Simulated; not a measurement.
# Si2MoAg2, PBE: a self-consistent calculation at fixed positions

Program: an electronic-structure code (development build), plane waves with its own PAW datasets. The cell is a known structure type with other elements put in, at an estimated volume. It was generated, and needn't be a real material.

## Input

Lengths are in Å, energies in eV and positions fractional. Keys for the starting density, mixing and convergence are left out.

```yaml
crystal:
  lattice:
    - [0.0, 4.263984, 0.0]
    - [4.263984, 0.0, 0.0]
    - [2.131992, 2.131992, -4.885279]
  atoms:
    - { symbol: Si, position: [0.375, 0.375, 0.25] }
    - { symbol: Si, position: [0.625, 0.625, 0.75] }
    - { symbol: Mo, position: [0.0, 0.0, 0.0] }
    - { symbol: Ag, position: [0.75, 0.25, 0.5] }
    - { symbol: Ag, position: [0.25, 0.75, 0.5] }
kpoints:
  mp_grid: { grid: [5, 5, 4], shift: [0.0, 0.0, 0.5] }
magnetization:
  spin_polarized: false
scf:
  occupations: { method: fermi_dirac }
  lower_state_search: "off"
hamiltonian:
  pseudopotentials: { kind: paw }
  xc: pbe
basis:
  ecutwfc: 420
```

## Result

- Free energy: -21404.7570 eV per cell, -4280.9514 eV per atom (its zero depends on the PAW datasets)
- Energy extrapolated to zero smearing: -21404.6518 eV per cell
- Valence electrons: 60
- k-points at the start of the run: 30
- Spin: not polarised

Electrons near each atom are the smooth valence density's integral over a sphere (radii in Å: Si 1.40, Mo 1.40, Ag 1.40). The spheres may overlap, only waves up to 11 Å⁻¹ are summed, and the values aren't ionic charges.

| Atom | Electrons |
|---|---|
| Si 1 | 3.50 |
| Si 2 | 3.50 |
| Mo 3 | 12.14 |
| Ag 4 | 18.38 |
| Ag 5 | 18.38 |

Long-wave Fourier components of the smooth valence density, as its integral over the cell times exp(-iG·r), in electrons:

| h k l | d, Å | Re | Im |
|---|---|---|---|
| 0 0 1 | 4.885 | -21.1 | 0.00 |
| 0 1 0 | 3.908 | 6.97 | 0.00 |
| 0 1 1 | 3.908 | 6.97 | 0.00 |
| 1 0 0 | 3.908 | 6.97 | 0.00 |
| 1 0 1 | 3.908 | 6.97 | 0.00 |
| 1 1 1 | 3.015 | -15.5 | 0.00 |
| 1 -1 0 | 3.015 | -15.4 | 0.00 |
| 0 1 2 | 2.588 | 7.26 | 0.00 |
| 0 1 -1 | 2.588 | 7.26 | 0.00 |
| 1 0 2 | 2.588 | 7.26 | 0.00 |
| 1 0 -1 | 2.588 | 7.26 | 0.00 |
| 1 1 0 | 2.566 | 28.5 | 0.00 |
| 1 1 2 | 2.566 | 28.5 | 0.00 |
| 1 -1 1 | 2.566 | 28.5 | 0.00 |

This state isn't known to be the ground state.
